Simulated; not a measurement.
# B3N6LiSr4, r2SCAN: a self-consistent calculation at fixed positions

Program: an electronic-structure code (development build), plane waves with its own PAW datasets. The cell matches entry 8103449 of the Crystallography Open Database, at 1.021 times its volume per atom.

## Input

Lengths are in Å, energies in eV and positions fractional. Keys for the starting density, mixing and convergence are left out.

```yaml
crystal:
  lattice:
    - [-3.754201, 3.754201, 3.754201]
    - [3.754201, -3.754201, 3.754201]
    - [3.754201, 3.754201, -3.754201]
  atoms:
    - { symbol: B, position: [0.0, 0.5, 0.5] }
    - { symbol: B, position: [0.5, 0.0, 0.5] }
    - { symbol: B, position: [0.5, 0.5, 0.0] }
    - { symbol: "N", position: [0.0, 0.3179, 0.3179] }
    - { symbol: "N", position: [0.3179, 0.0, 0.3179] }
    - { symbol: "N", position: [0.0, 0.6821, 0.6821] }
    - { symbol: "N", position: [0.6821, 0.0, 0.6821] }
    - { symbol: "N", position: [0.3179, 0.3179, 0.0] }
    - { symbol: "N", position: [0.6821, 0.6821, 0.0] }
    - { symbol: Li, position: [0.0, 0.0, 0.0] }
    - { symbol: Sr, position: [0.5, 0.5, 0.5] }
    - { symbol: Sr, position: [0.5, 0.0, 0.0] }
    - { symbol: Sr, position: [0.0, 0.0, 0.5] }
    - { symbol: Sr, position: [0.0, 0.5, 0.0] }
kpoints:
  mp_grid: { grid: [4, 4, 4], shift: [0.5, 0.5, 0.5] }
magnetization:
  spin_polarized: false
scf:
  occupations: { method: fermi_dirac }
  lower_state_search: "off"
hamiltonian:
  pseudopotentials: { kind: paw }
  xc: r2scan
basis:
  ecutwfc: 500
```

## Result

- Free energy: -17221.9552 eV per cell, -1230.1397 eV per atom (its zero depends on the PAW datasets)
- Energy extrapolated to zero smearing: -17221.9552 eV per cell
- Valence electrons: 82
- k-points at the start of the run: 6
- Spin: not polarised

Electrons near each atom are the smooth valence density's integral over a sphere (radii in Å: B 1.15, N 1.02, Li 1.40, Sr 1.40). The spheres may overlap, only waves up to 11 Å⁻¹ are summed, and the values aren't ionic charges.

| Atom | Electrons |
|---|---|
| B 1 | 4.24 |
| B 2 | 4.24 |
| B 3 | 4.24 |
| N 4 | 5.07 |
| N 5 | 5.07 |
| N 6 | 5.07 |
| N 7 | 5.07 |
| N 8 | 5.07 |
| N 9 | 5.07 |
| Li 10 | 2.70 |
| Sr 11 | 8.07 |
| Sr 12 | 8.07 |
| Sr 13 | 8.07 |
| Sr 14 | 8.07 |

Long-wave Fourier components of the smooth valence density, as its integral over the cell times exp(-iG·r), in electrons:

| h k l | d, Å | Re | Im |
|---|---|---|---|
| 1 0 0 | 5.309 | 1.87 | 0.00 |
| 0 0 1 | 5.309 | 1.87 | 0.00 |
| 0 1 0 | 5.309 | 1.87 | 0.00 |
| 0 1 -1 | 5.309 | 1.87 | 0.00 |
| 1 0 -1 | 5.309 | 1.87 | 0.00 |
| 1 -1 0 | 5.309 | 1.87 | 0.00 |
| 1 1 -1 | 3.754 | -5.20 | 0.00 |
| 1 -1 1 | 3.754 | -5.20 | 0.00 |
| 1 -1 -1 | 3.754 | -5.20 | 0.00 |
| 0 1 1 | 3.065 | -10.3 | 0.00 |
| 0 1 -2 | 3.065 | -10.3 | 0.00 |
| 0 2 -1 | 3.065 | -10.3 | 0.00 |
| 1 0 1 | 3.065 | -10.3 | 0.00 |
| 1 1 0 | 3.065 | -10.3 | 0.00 |

This state isn't known to be the ground state.
